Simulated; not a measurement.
# Ge2BLi4, PBEsol: a self-consistent calculation at fixed positions

Program: an electronic-structure code (development build), plane waves with its own PAW datasets. The cell is strained, with displaced atoms. It was generated, and needn't be a real material.

## Input

Lengths are in Å, energies in eV and positions fractional. Keys for the starting density, mixing and convergence are left out.

```yaml
crystal:
  lattice:
    - [4.399294, 0.037533, 0.034802]
    - [-2.167143, 3.720658, -0.017092]
    - [-2.141165, 1.228198, 5.772113]
  atoms:
    - { symbol: Ge, position: [0.472809, 0.587495, 0.27689] }
    - { symbol: Ge, position: [0.234443, 0.681449, 0.884431] }
    - { symbol: B, position: [0.13649, 0.877049, 0.372111] }
    - { symbol: Li, position: [0.817717, 0.162404, 0.507018] }
    - { symbol: Li, position: [0.689098, 0.251939, 0.104194] }
    - { symbol: Li, position: [0.973036, 0.052568, 0.988671] }
    - { symbol: Li, position: [0.600908, 0.450134, 0.641738] }
kpoints:
  mp_grid: { grid: [5, 5, 3], shift: [0.0, 0.5, 0.0] }
magnetization:
  spin_polarized: false
scf:
  occupations: { method: fermi_dirac }
  lower_state_search: "off"
hamiltonian:
  pseudopotentials: { kind: paw }
  xc: pbesol
basis:
  ecutwfc: 420
```

## Result

- Free energy: -9469.5813 eV per cell, -1352.7973 eV per atom (its zero depends on the PAW datasets)
- Energy extrapolated to zero smearing: -9469.5332 eV per cell
- Valence electrons: 43
- k-points at the start of the run: 38
- Spin: not polarised

Electrons near each atom are the smooth valence density's integral over a sphere (radii in Å: Ge 1.40, B 1.15, Li 1.40). The spheres may overlap, only waves up to 11 Å⁻¹ are summed, and the values aren't ionic charges.

| Atom | Electrons |
|---|---|
| Ge 1 | 13.12 |
| Ge 2 | 13.05 |
| B 3 | 2.27 |
| Li 4 | 2.78 |
| Li 5 | 2.98 |
| Li 6 | 3.11 |
| Li 7 | 3.12 |

Long-wave Fourier components of the smooth valence density, as its integral over the cell times exp(-iG·r), in electrons:

| h k l | d, Å | Re | Im |
|---|---|---|---|
| 0 0 1 | 5.789 | 6.01 | -4.98 |
| 1 0 0 | 3.742 | -7.96 | -8.56 |
| 1 -1 -1 | 3.667 | -12.3 | 14.8 |
| 0 1 0 | 3.655 | -11.3 | 11.4 |
| 1 0 -1 | 3.479 | -0.99 | -16.8 |
| 1 -1 0 | 3.470 | -2.17 | 8.86 |
| 0 1 1 | 3.434 | -1.21 | 8.89 |
| 0 0 2 | 2.894 | -4.08 | 10.5 |
| 1 0 1 | 2.888 | 7.37 | 1.83 |
| 0 1 -1 | 2.833 | 0.48 | 1.35 |
| 1 -1 -2 | 2.824 | -1.74 | 2.71 |
| 1 -1 1 | 2.570 | -3.02 | -8.62 |
| 1 0 -2 | 2.552 | -1.72 | 1.71 |
| 0 1 2 | 2.545 | -2.85 | -9.41 |

This state isn't known to be the ground state.
